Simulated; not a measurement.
# BaSb2O6, PBE: a self-consistent calculation at fixed positions

Program: an electronic-structure code (development build), plane waves with its own PAW datasets. The cell is strained, with displaced atoms. It was generated, and needn't be a real material. It carries a charge of -2 e.

## Input

Lengths are in Å, energies in eV and positions fractional. Keys for the starting density, mixing and convergence are left out.

```yaml
crystal:
  lattice:
    - [2.765004, 4.484475, 0.086851]
    - [-2.662187, 4.425114, 0.141019]
    - [-0.058832, 0.142887, 5.556335]
  atoms:
    - { symbol: Ba, position: [0.994564, 0.000745, 0.986351] }
    - { symbol: Sb, position: [0.33228, 0.341738, 0.485158] }
    - { symbol: Sb, position: [0.658327, 0.663035, 0.467304] }
    - { symbol: O, position: [0.369445, 0.643249, 0.306415] }
    - { symbol: O, position: [0.995418, 0.389264, 0.315182] }
    - { symbol: O, position: [0.625613, 0.970344, 0.29325] }
    - { symbol: O, position: [0.997122, 0.602486, 0.656876] }
    - { symbol: O, position: [0.590748, 0.40394, 0.712073] }
    - { symbol: O, position: [0.377103, 0.009204, 0.684835] }
kpoints:
  mp_grid: { grid: [4, 4, 3], shift: [0.0, 0.5, 0.5] }
magnetization:
  spin_polarized: false
scf:
  occupations: { method: fermi_dirac }
  lower_state_search: "off"
hamiltonian:
  pseudopotentials: { kind: paw }
  xc: pbe
total_charge: -2
basis:
  ecutwfc: 420
```

## Result

- Free energy: -22298.5853 eV per cell, -2477.6206 eV per atom (its zero depends on the PAW datasets)
- Energy extrapolated to zero smearing: -22298.5647 eV per cell
- Valence electrons: 78
- k-points at the start of the run: 24
- Spin: not polarised

Electrons near each atom are the smooth valence density's integral over a sphere (radii in Å: Ba 1.40, Sb 1.40, O 0.95). The spheres may overlap, only waves up to 11 Å⁻¹ are summed, and the values aren't ionic charges.

| Atom | Electrons |
|---|---|
| Ba 1 | 7.52 |
| Sb 2 | 14.56 |
| Sb 3 | 14.94 |
| O 4 | 6.00 |
| O 5 | 5.92 |
| O 6 | 5.97 |
| O 7 | 5.89 |
| O 8 | 5.82 |
| O 9 | 5.85 |

Long-wave Fourier components of the smooth valence density, as the integral over the cell of the density times exp(-iG·r), in electrons:

| h k l | d, Å | Re | Im |
|---|---|---|---|
| 0 0 1 | 5.550 | -29.7 | -3.57 |
| 1 0 0 | 4.681 | -11.0 | -0.88 |
| 0 1 0 | 4.585 | -11.7 | 1.71 |
| 1 1 0 | 4.449 | -10.3 | -1.06 |
| 0 1 1 | 3.615 | 20.7 | -0.24 |
| 1 0 1 | 3.594 | 16.1 | 2.38 |
| 1 0 -1 | 3.563 | 13.0 | 0.82 |
| 1 1 1 | 3.562 | 15.4 | 2.82 |
| 0 1 -1 | 3.460 | 14.0 | -1.97 |
| 1 1 -1 | 3.387 | 17.2 | -2.02 |
| 0 0 2 | 2.775 | 0.14 | 4.51 |
| 1 -1 0 | 2.713 | 8.01 | 1.41 |
| 2 1 0 | 2.629 | 6.26 | -0.32 |
| 1 2 0 | 2.578 | 7.19 | 0.34 |

This state isn't known to be the ground state.
